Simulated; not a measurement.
# Zr3In, PBE: a self-consistent calculation at fixed positions

Program: an electronic-structure code (development build), plane waves with its own PAW datasets. The cell matches entry 1539279 of the Crystallography Open Database, at 0.983 times its volume per atom.

## Input

Lengths are in Å, energies in eV and positions fractional. Keys for the starting density, mixing and convergence are left out.

```yaml
crystal:
  lattice:
    - [4.4348, 0.0, 0.0]
    - [0.0, 4.4348, 0.0]
    - [0.0, 0.0, 4.4348]
  atoms:
    - { symbol: Zr, position: [0.0, 0.5, 0.5] }
    - { symbol: Zr, position: [0.5, 0.0, 0.5] }
    - { symbol: Zr, position: [0.5, 0.5, 0.0] }
    - { symbol: In, position: [0.0, 0.0, 0.0] }
kpoints:
  mp_grid: { grid: [4, 4, 4], shift: [0.0, 0.0, 0.0] }
magnetization:
  spin_polarized: false
scf:
  occupations: { method: fermi_dirac }
  lower_state_search: "off"
hamiltonian:
  pseudopotentials: { kind: paw }
  xc: pbe
basis:
  ecutwfc: 420
```

## Result

- Free energy: -18150.3899 eV per cell, -4537.5975 eV per atom (its zero depends on the PAW datasets)
- Energy extrapolated to zero smearing: -18150.3250 eV per cell
- Valence electrons: 49
- k-points at the start of the run: 10
- Spin: not polarised

Electrons near each atom are the smooth valence density's integral over a sphere (radii in Å: Zr 1.40, In 1.40). The spheres may overlap, only waves up to 11 Å⁻¹ are summed, and the values aren't ionic charges.

| Atom | Electrons |
|---|---|
| Zr 1 | 10.10 |
| Zr 2 | 10.10 |
| Zr 3 | 10.10 |
| In 4 | 11.69 |

Long-wave Fourier components of the smooth valence density, as its integral over the cell times exp(-iG·r), in electrons:

| h k l | d, Å | Re | Im |
|---|---|---|---|
| 0 0 1 | 4.435 | 1.43 | 0.00 |
| 0 1 0 | 4.435 | 1.43 | 0.00 |
| 1 0 0 | 4.435 | 1.43 | 0.00 |
| 0 1 1 | 3.136 | 1.73 | 0.00 |
| 0 1 -1 | 3.136 | 1.73 | 0.00 |
| 1 0 1 | 3.136 | 1.73 | 0.00 |
| 1 0 -1 | 3.136 | 1.73 | 0.00 |
| 1 1 0 | 3.136 | 1.73 | 0.00 |
| 1 -1 0 | 3.136 | 1.73 | 0.00 |
| 1 1 1 | 2.560 | 20.8 | 0.00 |
| 1 1 -1 | 2.560 | 20.8 | 0.00 |
| 1 -1 1 | 2.560 | 20.8 | 0.00 |
| 1 -1 -1 | 2.560 | 20.8 | 0.00 |
| 0 0 2 | 2.217 | 16.9 | 0.00 |

This state isn't known to be the ground state.
